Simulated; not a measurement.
# Cd4Y2, PBE: a self-consistent calculation at fixed positions

Program: an electronic-structure code (development build), plane waves with its own PAW datasets. The cell is disordered. It was generated, and needn't be a real material.

## Input

Lengths are in Å, energies in eV and positions fractional. Keys for the starting density, mixing and convergence are left out.

```yaml
crystal:
  lattice:
    - [5.838707, 0.177912, 0.70642]
    - [0.962521, 6.103264, -0.360267]
    - [0.397983, -1.104734, 4.464346]
  atoms:
    - { symbol: Cd, position: [0.067956, 0.537604, 0.022373] }
    - { symbol: Cd, position: [0.592796, 0.757573, 0.305165] }
    - { symbol: Cd, position: [0.328342, 0.859992, 0.909333] }
    - { symbol: Cd, position: [0.09094, 0.259772, 0.401932] }
    - { symbol: "Y", position: [0.553112, 0.346064, 0.549126] }
    - { symbol: "Y", position: [0.826772, 0.955703, 0.820343] }
kpoints:
  mp_grid: { grid: [3, 3, 4], shift: [0.0, 0.0, 0.0] }
magnetization:
  spin_polarized: false
scf:
  occupations: { method: fermi_dirac }
  lower_state_search: "off"
hamiltonian:
  pseudopotentials: { kind: paw }
  xc: pbe
basis:
  ecutwfc: 420
```

## Result

- Free energy: -40714.9303 eV per cell, -6785.8217 eV per atom (its zero depends on the PAW datasets)
- Energy extrapolated to zero smearing: -40714.8473 eV per cell
- Valence electrons: 102
- k-points at the start of the run: 19
- Spin: not polarised

Electrons near each atom are the smooth valence density's integral over a sphere (radii in Å: Cd 1.40, Y 1.40). The spheres may overlap, only waves up to 11 Å⁻¹ are summed, and the values aren't ionic charges.

| Atom | Electrons |
|---|---|
| Cd 1 | 18.83 |
| Cd 2 | 18.91 |
| Cd 3 | 18.93 |
| Cd 4 | 18.85 |
| Y 5 | 8.87 |
| Y 6 | 8.86 |

Long-wave Fourier components of the smooth valence density, as the integral over the cell of the density times exp(-iG·r), in electrons:

| h k l | d, Å | Re | Im |
|---|---|---|---|
| 0 1 0 | 5.762 | -2.79 | 13.1 |
| 1 0 0 | 5.595 | 3.70 | -12.3 |
| 1 1 0 | 4.621 | -18.8 | -20.1 |
| 0 0 1 | 4.283 | 7.15 | -9.44 |
| 0 1 -1 | 4.140 | 0.76 | 15.7 |
| 1 0 1 | 3.925 | 12.7 | -14.0 |
| 1 -1 0 | 3.596 | -8.40 | 24.5 |
| 1 -1 1 | 3.451 | -15.4 | -19.8 |
| 1 1 -1 | 3.218 | 14.2 | -9.44 |
| 1 1 1 | 3.070 | -15.0 | 28.4 |
| 1 0 -1 | 3.043 | 3.40 | -11.4 |
| 0 1 1 | 3.002 | -0.63 | 32.8 |
| 0 2 0 | 2.881 | -14.3 | 17.0 |
| 1 2 0 | 2.863 | 20.3 | -13.9 |

This state isn't known to be the ground state.
